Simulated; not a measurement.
# NGa, PBE: a self-consistent calculation at fixed positions

Program: an electronic-structure code (development build), plane waves with its own PAW datasets. The cell is a known structure type with other elements put in, at an estimated volume. It was generated, and needn't be a real material.

## Input

Lengths are in Å, energies in eV and positions fractional. Keys for the starting density, mixing and convergence are left out.

```yaml
crystal:
  lattice:
    - [2.778521, 0.0, 0.0]
    - [0.0, 2.778521, 0.0]
    - [0.0, 0.0, 2.778521]
  atoms:
    - { symbol: "N", position: [0.5, 0.5, 0.5] }
    - { symbol: Ga, position: [0.0, 0.0, 0.0] }
kpoints:
  mp_grid: { grid: [6, 6, 6], shift: [0.0, 0.0, 0.0] }
magnetization:
  spin_polarized: false
scf:
  occupations: { method: fermi_dirac }
  lower_state_search: "off"
hamiltonian:
  pseudopotentials: { kind: paw }
  xc: pbe
basis:
  ecutwfc: 420
```

## Result

- Free energy: -4164.6582 eV per cell, -2082.3291 eV per atom (its zero depends on the PAW datasets)
- Energy extrapolated to zero smearing: -4164.6349 eV per cell
- Valence electrons: 18
- k-points at the start of the run: 20
- Spin: not polarised

Electrons near each atom are the smooth valence density's integral over a sphere (radii in Å: N 1.02, Ga 1.40). The spheres may overlap, only waves up to 11 Å⁻¹ are summed, and the values aren't ionic charges.

| Atom | Electrons |
|---|---|
| N 1 | 4.61 |
| Ga 2 | 11.91 |

Long-wave Fourier components of the smooth valence density, as its integral over the cell times exp(-iG·r), in electrons:

| h k l | d, Å | Re | Im |
|---|---|---|---|
| 0 0 1 | 2.779 | 5.47 | 0.00 |
| 0 1 0 | 2.779 | 5.47 | 0.00 |
| 1 0 0 | 2.779 | 5.47 | 0.00 |
| 0 1 1 | 1.965 | 8.79 | 0.00 |
| 0 1 -1 | 1.965 | 8.79 | 0.00 |
| 1 0 1 | 1.965 | 8.79 | 0.00 |
| 1 0 -1 | 1.965 | 8.79 | 0.00 |
| 1 1 0 | 1.965 | 8.79 | 0.00 |
| 1 -1 0 | 1.965 | 8.79 | 0.00 |
| 1 1 1 | 1.604 | 4.60 | 0.00 |
| 1 1 -1 | 1.604 | 4.60 | 0.00 |
| 1 -1 1 | 1.604 | 4.60 | 0.00 |
| 1 -1 -1 | 1.604 | 4.60 | 0.00 |
| 0 0 2 | 1.389 | 5.74 | 0.00 |

This state isn't known to be the ground state.
